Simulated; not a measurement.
# Ca11S12, PBE: a self-consistent calculation at fixed positions

Program: an electronic-structure code (development build), plane waves with its own PAW datasets. The cell is a crystal's, with a point defect. It was generated, and needn't be a real material.

## Input

Lengths are in Å, energies in eV and positions fractional. Keys for the starting density, mixing and convergence are left out.

```yaml
crystal:
  lattice:
    - [0.0, 5.6806327, 5.6806327]
    - [5.6806327, 0.0, 5.6806327]
    - [8.52094906, 8.52094906, 0.0]
  atoms:
    - { symbol: Ca, position: [0.0, 0.0, 0.333333333] }
    - { symbol: Ca, position: [0.0, 0.0, 0.666666667] }
    - { symbol: Ca, position: [0.0, 0.5, 0.0] }
    - { symbol: Ca, position: [0.0, 0.5, 0.333333333] }
    - { symbol: Ca, position: [0.0, 0.5, 0.666666667] }
    - { symbol: Ca, position: [0.5, 0.0, 0.0] }
    - { symbol: Ca, position: [0.5, 0.0, 0.333333333] }
    - { symbol: Ca, position: [0.5, 0.0, 0.666666667] }
    - { symbol: Ca, position: [0.5, 0.5, 0.0] }
    - { symbol: Ca, position: [0.5, 0.5, 0.333333333] }
    - { symbol: Ca, position: [0.5, 0.5, 0.666666667] }
    - { symbol: S, position: [0.25, 0.25, 0.166666667] }
    - { symbol: S, position: [0.25, 0.25, 0.5] }
    - { symbol: S, position: [0.25, 0.25, 0.833333333], spin: 0.1667 }
    - { symbol: S, position: [0.25, 0.75, 0.166666667], spin: 0.1667 }
    - { symbol: S, position: [0.25, 0.75, 0.5] }
    - { symbol: S, position: [0.25, 0.75, 0.833333333], spin: 0.1667 }
    - { symbol: S, position: [0.75, 0.25, 0.166666667], spin: 0.1667 }
    - { symbol: S, position: [0.75, 0.25, 0.5] }
    - { symbol: S, position: [0.75, 0.25, 0.833333333], spin: 0.1667 }
    - { symbol: S, position: [0.75, 0.75, 0.166666667], spin: 0.1667 }
    - { symbol: S, position: [0.75, 0.75, 0.5] }
    - { symbol: S, position: [0.75, 0.75, 0.833333333] }
kpoints:
  mp_grid: { grid: [3, 3, 2], shift: [0.0, 0.0, 0.5] }
magnetization:
  spin_polarized: true
scf:
  occupations: { method: fermi_dirac }
hamiltonian:
  pseudopotentials: { kind: paw }
  xc: pbe
basis:
  ecutwfc: 420
total_charge: -1
```

## Result

- Free energy: -30849.6786 eV per cell, -1341.2904 eV per atom (its zero depends on the PAW datasets)
- Energy extrapolated to zero smearing: -30849.5552 eV per cell
- Valence electrons: 183
- k-points at the start of the run: 6
- Spin: collinear, with every site's spin moment under 0.01 μB

Electrons near each atom are the smooth valence density's integral over a sphere (radii in Å: Ca 1.40, S 1.32). The spheres may overlap, only waves up to 11 Å⁻¹ are summed, and the values aren't ionic charges.

| Atom | Electrons |
|---|---|
| Ca 1 | 8.48 |
| Ca 2 | 8.48 |
| Ca 3 | 8.47 |
| Ca 4 | 8.48 |
| Ca 5 | 8.48 |
| Ca 6 | 8.47 |
| Ca 7 | 8.48 |
| Ca 8 | 8.48 |
| Ca 9 | 8.47 |
| Ca 10 | 8.50 |
| Ca 11 | 8.50 |
| S 12 | 5.42 |
| S 13 | 5.42 |
| S 14 | 5.34 |
| S 15 | 5.34 |
| S 16 | 5.42 |
| S 17 | 5.34 |
| S 18 | 5.34 |
| S 19 | 5.42 |
| S 20 | 5.34 |
| S 21 | 5.34 |
| S 22 | 5.42 |
| S 23 | 5.42 |

Long-wave Fourier components of the smooth valence density, as its integral over the cell times exp(-iG·r), in electrons:

| h k l | d, Å | Re | Im |
|---|---|---|---|
| 0 0 1 | 9.839 | -9.11 | 0.00 |
| 1 1 1 | 6.957 | -8.54 | 0.00 |
| 1 0 1 | 6.559 | -8.35 | 0.00 |
| 0 1 1 | 6.559 | -8.35 | 0.00 |
| 0 1 0 | 6.559 | -8.45 | 0.00 |
| 1 0 0 | 6.559 | -8.45 | 0.00 |
| 1 1 2 | 5.681 | -8.09 | 0.00 |
| 1 1 0 | 5.681 | -7.91 | 0.00 |
| 0 0 2 | 4.920 | -7.74 | 0.00 |
| 0 1 2 | 4.773 | -7.34 | 0.00 |
| 1 0 2 | 4.773 | -7.34 | 0.00 |
| 0 1 -1 | 4.773 | -7.49 | 0.00 |
| 1 0 -1 | 4.773 | -7.49 | 0.00 |
| 1 1 3 | 4.017 | -6.77 | 0.00 |

This state isn't known to be the ground state.
